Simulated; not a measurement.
# K2Au2S2, PBE: a self-consistent calculation at fixed positions

Program: an electronic-structure code (development build), plane waves with its own PAW datasets. The cell is strained, with displaced atoms. It was generated, and needn't be a real material.

## Input

Lengths are in Å, energies in eV and positions fractional. Keys for the starting density, mixing and convergence are left out.

```yaml
crystal:
  lattice:
    - [3.097807, 3.852892, -0.02016]
    - [3.12976, -3.878552, -0.005328]
    - [0.026362, 0.012319, -6.493971]
  atoms:
    - { symbol: K, position: [0.355778, 0.621143, 0.745631] }
    - { symbol: K, position: [0.583746, 0.372698, 0.245419] }
    - { symbol: Au, position: [0.002132, 0.962296, 0.056428] }
    - { symbol: Au, position: [0.972344, 1.9e-05, 0.526086] }
    - { symbol: S, position: [0.784989, 0.274156, 0.733588] }
    - { symbol: S, position: [0.206296, 0.730849, 0.229184] }
kpoints:
  mp_grid: { grid: [4, 4, 3], shift: [0.0, 0.5, 0.5] }
magnetization:
  spin_polarized: false
scf:
  occupations: { method: fermi_dirac }
  lower_state_search: "off"
hamiltonian:
  pseudopotentials: { kind: paw }
  xc: pbe
basis:
  ecutwfc: 420
```

## Result

- Free energy: -31180.9280 eV per cell, -5196.8213 eV per atom (its zero depends on the PAW datasets)
- Energy extrapolated to zero smearing: -31180.9280 eV per cell
- Valence electrons: 68
- k-points at the start of the run: 24
- Spin: not polarised

Electrons near each atom are the smooth valence density's integral over a sphere (radii in Å: K 1.40, Au 1.40, S 1.32). The spheres may overlap, only waves up to 11 Å⁻¹ are summed, and the values aren't ionic charges.

| Atom | Electrons |
|---|---|
| K 1 | 7.87 |
| K 2 | 7.87 |
| Au 3 | 18.06 |
| Au 4 | 17.85 |
| S 5 | 5.35 |
| S 6 | 5.72 |

Long-wave Fourier components of the smooth valence density, as the integral over the cell of the density times exp(-iG·r), in electrons:

| h k l | d, Å | Re | Im |
|---|---|---|---|
| 0 0 1 | 6.494 | -0.70 | -3.07 |
| 0 1 0 | 4.869 | 19.8 | 3.47 |
| 1 0 0 | 4.830 | 22.9 | 0.60 |
| 0 1 1 | 3.903 | -1.21 | 1.01 |
| 1 0 1 | 3.892 | -0.23 | -4.54 |
| 0 1 -1 | 3.888 | -0.95 | 6.49 |
| 1 -1 0 | 3.866 | 20.8 | -1.23 |
| 1 0 -1 | 3.860 | -0.80 | -1.93 |
| 1 -1 1 | 3.327 | -13.7 | -9.70 |
| 1 -1 -1 | 3.316 | 11.9 | -1.41 |
| 0 0 2 | 3.247 | 4.56 | -14.2 |
| 1 1 0 | 3.114 | 38.7 | 6.95 |
| 1 1 1 | 2.817 | 2.19 | -1.18 |
| 1 1 -1 | 2.799 | -3.35 | 2.44 |

This state isn't known to be the ground state.
